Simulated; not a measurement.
# Sc4Sn8, r2SCAN: a self-consistent calculation at fixed positions

Program: an electronic-structure code (development build), plane waves with its own PAW datasets. The cell is a crystal's, with a point defect. It was generated, and needn't be a real material.

## Input

Lengths are in Å, energies in eV and positions fractional. Keys for the starting density, mixing and convergence are left out.

```yaml
crystal:
  lattice:
    - [0.053583, 4.19896, -0.014556]
    - [4.223213, 0.053583, -0.061829]
    - [2.365084, 2.17964, -15.638494]
  atoms:
    - { symbol: Sc, position: [0.453895, 0.203168, 0.59629] }
    - { symbol: Sn, position: [0.221547, 0.456382, 0.096187] }
    - { symbol: Sc, position: [0.537047, 0.801961, 0.407237] }
    - { symbol: Sc, position: [0.796667, 0.528962, 0.906302] }
    - { symbol: Sn, position: [0.279444, 0.034204, 0.931436] }
    - { symbol: Sn, position: [0.04346, 0.286202, 0.436941] }
    - { symbol: Sn, position: [0.722181, 0.984796, 0.065631] }
    - { symbol: Sn, position: [0.964976, 0.724212, 0.566618] }
    - { symbol: Sn, position: [0.618402, 0.371787, 0.251844] }
    - { symbol: Sn, position: [0.367888, 0.621049, 0.749981] }
    - { symbol: Sn, position: [0.858711, 0.131191, 0.74872] }
    - { symbol: Sc, position: [0.114295, 0.883556, 0.255983] }
kpoints:
  mp_grid: { grid: [4, 4, 2], shift: [0.0, 0.0, 0.0] }
magnetization:
  spin_polarized: false
scf:
  occupations: { method: fermi_dirac }
  lower_state_search: "off"
hamiltonian:
  pseudopotentials: { kind: paw }
  xc: r2scan
basis:
  ecutwfc: 500
```

## Result

- Free energy: -56875.3652 eV per cell, -4739.6138 eV per atom (its zero depends on the PAW datasets)
- Energy extrapolated to zero smearing: -56875.2526 eV per cell
- Valence electrons: 156
- k-points at the start of the run: 20
- Spin: not polarised

Electrons near each atom are the smooth valence density's integral over a sphere (radii in Å: Sc 1.40, Sn 1.40). The spheres may overlap, only waves up to 11 Å⁻¹ are summed, and the values aren't ionic charges.

| Atom | Electrons |
|---|---|
| Sc 1 | 9.48 |
| Sn 2 | 12.28 |
| Sc 3 | 9.49 |
| Sc 4 | 9.49 |
| Sn 5 | 12.36 |
| Sn 6 | 12.39 |
| Sn 7 | 12.34 |
| Sn 8 | 12.39 |
| Sn 9 | 12.38 |
| Sn 10 | 12.31 |
| Sn 11 | 12.31 |
| Sc 12 | 9.46 |

Long-wave Fourier components of the smooth valence density, as the integral over the cell of the density times exp(-iG·r), in electrons:

| h k l | d, Å | Re | Im |
|---|---|---|---|
| 0 0 1 | 15.595 | 1.54 | 1.84 |
| 0 0 2 | 7.798 | 2.01 | -2.08 |
| 0 0 3 | 5.198 | 0.02 | -4.58 |
| 0 1 1 | 4.199 | 0.97 | -0.02 |
| 0 1 0 | 4.167 | 1.69 | -5.15 |
| 1 0 1 | 4.164 | -5.68 | 0.53 |
| 1 0 0 | 4.157 | 2.95 | -1.29 |
| 0 1 2 | 3.951 | 6.45 | 3.45 |
| 1 0 2 | 3.901 | 7.75 | -2.94 |
| 0 0 4 | 3.899 | 9.95 | -1.98 |
| 1 0 -1 | 3.884 | -5.61 | -2.49 |
| 0 1 -1 | 3.872 | 5.47 | -4.46 |
| 0 1 3 | 3.544 | 8.49 | 1.61 |
| 1 0 3 | 3.493 | -10.3 | 0.96 |

This state isn't known to be the ground state.
